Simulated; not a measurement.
# Mo2Cl6, HSE06: a self-consistent calculation at fixed positions

Program: an electronic-structure code (development build), plane waves with its own PAW datasets. The cell matches entry 5910110 of the Crystallography Open Database, at 1.020 times its volume per atom.

## Input

Lengths are in Å, energies in eV and positions fractional. Keys for the starting density, mixing and convergence are left out.

```yaml
crystal:
  lattice:
    - [3.065901, 4.904334, 0.0]
    - [3.065901, -4.904334, 0.0]
    - [4.15805, 0.0, -6.027445]
  atoms:
    - { symbol: Mo, position: [0.1417, 0.8583, 0.0] }
    - { symbol: Mo, position: [0.8583, 0.1417, 0.0] }
    - { symbol: Cl, position: [0.672, 0.332, 0.777] }
    - { symbol: Cl, position: [0.668, 0.328, 0.223] }
    - { symbol: Cl, position: [0.328, 0.668, 0.223] }
    - { symbol: Cl, position: [0.332, 0.672, 0.777] }
    - { symbol: Cl, position: [0.008, 0.008, 0.726] }
    - { symbol: Cl, position: [0.992, 0.992, 0.274] }
kpoints:
  mp_grid: { grid: [2, 2, 2], shift: [0, 0, 0] }
magnetization:
  spin_polarized: false
scf:
  occupations: { method: cold, width: 0.1784 }
hamiltonian:
  pseudopotentials: { kind: paw }
  xc: hse06
basis:
  ecutwfc: 420
```

## Result

The hybrid ran on the mesh above. Its free energy and density were then corrected to a 4×4×3 mesh, by adding the change that a PBE run showed between the two meshes.

- Free energy: -16402.6844 eV per cell, -2050.3356 eV per atom (its zero depends on the PAW datasets)
- Valence electrons: 70
- k-points at the start of the run: 6
- Spin: not polarised

Electrons near each atom are the smooth valence density's integral over a sphere (radii in Å: Mo 1.40, Cl 1.28). The spheres may overlap, only waves up to 11 Å⁻¹ are summed, and the values aren't ionic charges.

| Atom | Electrons |
|---|---|
| Mo 1 | 12.46 |
| Mo 2 | 12.46 |
| Cl 3 | 6.26 |
| Cl 4 | 6.26 |
| Cl 5 | 6.26 |
| Cl 6 | 6.26 |
| Cl 7 | 6.26 |
| Cl 8 | 6.26 |

Long-wave Fourier components of the smooth valence density, as its integral over the cell times exp(-iG·r), in electrons:

| h k l | d, Å | Re | Im |
|---|---|---|---|
| 0 0 1 | 6.027 | 25.6 | 0.00 |
| 0 1 1 | 5.010 | 10.7 | 0.00 |
| 1 0 1 | 5.010 | 10.7 | 0.00 |
| 1 -1 0 | 4.904 | -5.23 | 0.00 |
| 0 1 0 | 4.488 | 13.2 | 0.00 |
| 1 0 0 | 4.488 | 13.2 | 0.00 |
| 1 -1 1 | 3.804 | -6.61 | 0.00 |
| 1 -1 -1 | 3.804 | -6.61 | 0.00 |
| 0 1 2 | 3.428 | 10.2 | 0.00 |
| 1 0 2 | 3.428 | 10.2 | 0.00 |
| 1 1 1 | 3.017 | 17.8 | 0.00 |
| 0 0 2 | 3.014 | -4.50 | 0.00 |
| 0 1 -1 | 2.955 | 7.09 | 0.00 |
| 1 0 -1 | 2.955 | 7.09 | 0.00 |

This state isn't known to be the ground state.
